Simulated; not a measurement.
# PrPbHg, a composed functional: a self-consistent calculation at fixed positions

Program: an electronic-structure code (development build), plane waves with its own PAW datasets. The cell is a known structure type with other elements put in, then strained and with its atoms displaced. It was generated, and needn't be a real material.

## Input

Lengths are in Å, energies in eV and positions fractional. Keys for the starting density, mixing and convergence are left out.

```yaml
crystal:
  lattice:
    - [-0.044513, 3.511342, 3.520448]
    - [3.479794, -0.007578, 3.483513]
    - [3.497767, 3.492379, -0.02555]
  atoms:
    - { symbol: Pr, position: [0.528353, 0.514173, 0.510949] }
    - { symbol: Pb, position: [0.075481, 0.997129, 0.952025] }
    - { symbol: Hg, position: [0.274297, 0.275176, 0.202695] }
kpoints:
  mp_grid: { grid: [5, 5, 5], shift: [0.5, 0.0, 0.5] }
magnetization:
  spin_polarized: false
scf:
  occupations: { method: fermi_dirac }
  lower_state_search: standard
hamiltonian:
  pseudopotentials: { kind: paw }
  xc: { exchange: r2scan, correlation: pbe }
basis:
  ecutwfc: 500
```

## Result

- Free energy: -32692.3483 eV per cell, -10897.4494 eV per atom (its zero depends on the PAW datasets)
- Energy extrapolated to zero smearing: -32692.1809 eV per cell
- Valence electrons: 47
- k-points at the start of the run: 63
- Spin: not polarised

Electrons near each atom are the smooth valence density's integral over a sphere (radii in Å: Pr 1.40, Pb 1.40, Hg 1.40). The spheres may overlap, only waves up to 11 Å⁻¹ are summed, and the values aren't ionic charges.

| Atom | Electrons |
|---|---|
| Pr 1 | 10.44 |
| Pb 2 | 12.14 |
| Hg 3 | 18.82 |

Long-wave Fourier components of the smooth valence density, as its integral over the cell times exp(-iG·r), in electrons:

| h k l | d, Å | Re | Im |
|---|---|---|---|
| 1 0 0 | 4.092 | -1.42 | -18.2 |
| 0 0 1 | 4.063 | 5.98 | -11.1 |
| 0 1 0 | 4.035 | -0.46 | -14.2 |
| 1 1 1 | 4.024 | 2.42 | 16.3 |
| 1 1 0 | 3.514 | 0.98 | -1.31 |
| 0 1 1 | 3.510 | 1.01 | -0.31 |
| 1 0 1 | 3.506 | 1.23 | -5.17 |
| 1 0 -1 | 2.506 | 17.9 | -9.21 |
| 1 -1 0 | 2.490 | 19.8 | -3.12 |
| 2 1 1 | 2.486 | 18.7 | -7.26 |
| 0 1 -1 | 2.478 | 19.1 | -6.30 |
| 1 1 2 | 2.471 | 19.5 | 2.14 |
| 1 2 1 | 2.462 | 19.7 | -4.24 |
| 1 -1 -1 | 2.132 | 2.80 | 4.79 |

This state isn't known to be the ground state.
